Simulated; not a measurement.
# TiCs2Cl5, PBEsol: a self-consistent calculation at fixed positions

Program: an electronic-structure code (development build), plane waves with its own PAW datasets. The cell is a crystal's, with a point defect. It was generated, and needn't be a real material.

## Input

Lengths are in Å, energies in eV and positions fractional. Keys for the starting density, mixing and convergence are left out.

```yaml
crystal:
  lattice:
    - [-0.083847, 5.437558, 5.295087]
    - [4.895692, 0.088269, 5.122971]
    - [5.154519, 5.524268, -0.170558]
  atoms:
    - { symbol: Ti, position: [0.984611, 0.034884, 0.983162] }
    - { symbol: Cs, position: [0.227475, 0.273835, 0.20075] }
    - { symbol: Cs, position: [0.756867, 0.723865, 0.78358] }
    - { symbol: Cl, position: [0.755227, 0.243226, 0.189054] }
    - { symbol: Cl, position: [0.241544, 0.767288, 0.713436] }
    - { symbol: Cl, position: [0.766226, 0.29318, 0.759888] }
    - { symbol: Cl, position: [0.233109, 0.24807, 0.737179] }
    - { symbol: Cl, position: [0.746229, 0.785592, 0.215829] }
kpoints:
  mp_grid: { grid: [3, 3, 3], shift: [0.5, 0.0, 0.5] }
magnetization:
  spin_polarized: false
scf:
  occupations: { method: fermi_dirac }
  lower_state_search: "off"
hamiltonian:
  pseudopotentials: { kind: paw }
  xc: pbesol
basis:
  ecutwfc: 420
```

## Result

- Free energy: -18962.2199 eV per cell, -2370.2775 eV per atom (its zero depends on the PAW datasets)
- Energy extrapolated to zero smearing: -18962.0933 eV per cell
- Valence electrons: 65
- k-points at the start of the run: 14
- Spin: not polarised

Electrons near each atom are the smooth valence density's integral over a sphere (radii in Å: Ti 1.40, Cs 1.40, Cl 1.28). The spheres may overlap, only waves up to 11 Å⁻¹ are summed, and the values aren't ionic charges.

| Atom | Electrons |
|---|---|
| Ti 1 | 10.94 |
| Cs 2 | 6.67 |
| Cs 3 | 6.69 |
| Cl 4 | 6.31 |
| Cl 5 | 6.14 |
| Cl 6 | 6.20 |
| Cl 7 | 6.18 |
| Cl 8 | 6.17 |

Long-wave Fourier components of the smooth valence density, as its integral over the cell times exp(-iG·r), in electrons:

| h k l | d, Å | Re | Im |
|---|---|---|---|
| 0 0 1 | 6.277 | 15.7 | 8.04 |
| 1 0 0 | 6.140 | 13.0 | 7.17 |
| 1 1 1 | 5.999 | 12.4 | 5.77 |
| 0 1 0 | 5.865 | 8.48 | -8.10 |
| 1 0 1 | 5.434 | 14.9 | 7.95 |
| 1 1 0 | 5.285 | 2.94 | -3.78 |
| 0 1 1 | 5.057 | 3.65 | -6.12 |
| 2 1 1 | 3.793 | 12.5 | 5.54 |
| 0 1 -1 | 3.785 | 11.3 | -2.99 |
| 1 0 -1 | 3.781 | 3.68 | 3.23 |
| 1 1 2 | 3.765 | 13.5 | 1.52 |
| 1 -1 0 | 3.642 | 11.4 | 3.44 |
| 1 2 1 | 3.539 | 2.33 | -5.93 |
| 1 0 2 | 3.298 | 3.90 | -1.34 |

This state isn't known to be the ground state.
